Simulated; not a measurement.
# P4Br2, PBE: a self-consistent calculation at fixed positions

Program: an electronic-structure code (development build), plane waves with its own PAW datasets. The cell is a known structure type with other elements put in, then strained and with its atoms displaced. It was generated, and needn't be a real material.

## Input

Lengths are in Å, energies in eV and positions fractional. Keys for the starting density, mixing and convergence are left out.

```yaml
crystal:
  lattice:
    - [3.928888, -0.001423, 0.000929]
    - [-0.001423, 3.898095, -0.028571]
    - [0.001894, -0.058223, 7.927194]
  atoms:
    - { symbol: P, position: [0.973293, 0.001062, 0.000606] }
    - { symbol: P, position: [0.520165, 0.51415, 0.000224] }
    - { symbol: P, position: [0.50232, 0.009994, 0.63643] }
    - { symbol: P, position: [0.986569, 0.535308, 0.347718] }
    - { symbol: Br, position: [0.489146, 0.997178, 0.293755] }
    - { symbol: Br, position: [0.996953, 0.4961, 0.710044] }
kpoints:
  mp_grid: { grid: [5, 5, 3], shift: [0.5, 0.5, 0.0] }
magnetization:
  spin_polarized: false
scf:
  occupations: { method: fermi_dirac }
  lower_state_search: "off"
hamiltonian:
  pseudopotentials: { kind: paw }
  xc: pbe
basis:
  ecutwfc: 420
```

## Result

- Free energy: -8582.0985 eV per cell, -1430.3498 eV per atom (its zero depends on the PAW datasets)
- Energy extrapolated to zero smearing: -8582.0235 eV per cell
- Valence electrons: 34
- k-points at the start of the run: 38
- Spin: not polarised

Electrons near each atom are the smooth valence density's integral over a sphere (radii in Å: P 1.39, Br 1.40). The spheres may overlap, only waves up to 11 Å⁻¹ are summed, and the values aren't ionic charges.

| Atom | Electrons |
|---|---|
| P 1 | 4.05 |
| P 2 | 4.05 |
| P 3 | 3.97 |
| P 4 | 3.98 |
| Br 5 | 5.98 |
| Br 6 | 5.95 |

Long-wave Fourier components of the smooth valence density, as its integral over the cell times exp(-iG·r), in electrons:

| h k l | d, Å | Re | Im |
|---|---|---|---|
| 0 0 1 | 7.927 | 0.15 | -0.24 |
| 0 0 2 | 3.963 | -2.95 | -0.01 |
| 1 0 0 | 3.929 | 0.01 | 0.85 |
| 0 1 0 | 3.898 | 0.05 | 0.60 |
| 1 0 1 | 3.521 | 0.08 | 3.84 |
| 1 0 -1 | 3.519 | 0.40 | -2.67 |
| 0 1 -1 | 3.518 | -0.92 | 3.31 |
| 0 1 1 | 3.478 | 0.36 | -3.27 |
| 0 1 -2 | 2.800 | 0.75 | 0.27 |
| 1 0 2 | 2.791 | -0.32 | 0.73 |
| 1 0 -2 | 2.790 | -0.36 | 0.26 |
| 1 -1 0 | 2.768 | -4.68 | -0.40 |
| 1 1 0 | 2.766 | -4.74 | -0.09 |
| 0 1 2 | 2.759 | -0.09 | -0.14 |

This state isn't known to be the ground state.
